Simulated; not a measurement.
# Cl8Pd2Ag4, BLYP: a self-consistent calculation at fixed positions

Program: an electronic-structure code (development build), plane waves with its own PAW datasets. The cell is strained, with displaced atoms. It was generated, and needn't be a real material.

## Input

Lengths are in Å, energies in eV and positions fractional. Keys for the starting density, mixing and convergence are left out.

```yaml
crystal:
  lattice:
    - [5.295767, 4.234515, -0.078073]
    - [5.10952, -4.001145, -0.008503]
    - [0.069326, 0.069803, -8.023005]
  atoms:
    - { symbol: Cl, position: [0.780117, 0.76135, 0.997298] }
    - { symbol: Cl, position: [0.735415, 0.736719, 0.501911] }
    - { symbol: Cl, position: [0.205343, 0.231208, 0.002719] }
    - { symbol: Cl, position: [0.261946, 0.294357, 0.500765] }
    - { symbol: Pd, position: [0.974753, 0.009839, 0.988417] }
    - { symbol: Pd, position: [0.509663, 0.492222, 0.498345] }
    - { symbol: Ag, position: [0.978733, 0.528362, 0.744585] }
    - { symbol: Ag, position: [0.515235, 0.96951, 0.25316] }
    - { symbol: Ag, position: [0.012454, 0.478107, 0.232527] }
    - { symbol: Ag, position: [0.450067, 0.019712, 0.739777] }
    - { symbol: Cl, position: [0.811734, 0.191895, 0.800769] }
    - { symbol: Cl, position: [0.685525, 0.316858, 0.302928] }
    - { symbol: Cl, position: [0.178721, 0.807894, 0.211863] }
    - { symbol: Cl, position: [0.317838, 0.701375, 0.692137] }
kpoints:
  mp_grid: { grid: [3, 3, 3], shift: [0.0, 0.5, 0.0] }
magnetization:
  spin_polarized: false
scf:
  occupations: { method: fermi_dirac }
  lower_state_search: "off"
hamiltonian:
  pseudopotentials: { kind: paw }
  xc: blyp
basis:
  ecutwfc: 420
```

## Result

- Free energy: -53080.9977 eV per cell, -3791.4998 eV per atom (its zero depends on the PAW datasets)
- Energy extrapolated to zero smearing: -53080.9961 eV per cell
- Valence electrons: 168
- k-points at the start of the run: 14
- Spin: not polarised

Electrons near each atom are the smooth valence density's integral over a sphere (radii in Å: Cl 1.28, Pd 1.40, Ag 1.40). The spheres may overlap, only waves up to 11 Å⁻¹ are summed, and the values aren't ionic charges.

| Atom | Electrons |
|---|---|
| Cl 1 | 6.24 |
| Cl 2 | 6.19 |
| Cl 3 | 6.23 |
| Cl 4 | 6.22 |
| Pd 5 | 17.51 |
| Pd 6 | 17.54 |
| Ag 7 | 17.85 |
| Ag 8 | 17.80 |
| Ag 9 | 17.88 |
| Ag 10 | 17.86 |
| Cl 11 | 6.39 |
| Cl 12 | 6.37 |
| Cl 13 | 6.19 |
| Cl 14 | 6.31 |

Long-wave Fourier components of the smooth valence density, as its integral over the cell times exp(-iG·r), in electrons:

| h k l | d, Å | Re | Im |
|---|---|---|---|
| 0 0 1 | 8.021 | -1.03 | 0.98 |
| 1 0 0 | 6.598 | 2.39 | 1.12 |
| 0 1 0 | 6.316 | -1.01 | 0.59 |
| 1 1 0 | 5.198 | -33.1 | -3.76 |
| 1 0 1 | 5.156 | 41.4 | 3.76 |
| 1 0 -1 | 5.037 | 36.1 | 0.67 |
| 0 1 -1 | 4.969 | 32.7 | -3.17 |
| 0 1 1 | 4.956 | 32.7 | 0.68 |
| 1 1 1 | 4.395 | 0.26 | 1.15 |
| 1 1 -1 | 4.330 | -1.17 | -0.31 |
| 1 -1 0 | 4.114 | -24.2 | -1.26 |
| 0 0 2 | 4.011 | -27.9 | -3.00 |
| 1 -1 1 | 3.686 | 5.64 | 6.23 |
| 1 -1 -1 | 3.636 | -5.36 | 2.99 |

This state isn't known to be the ground state.
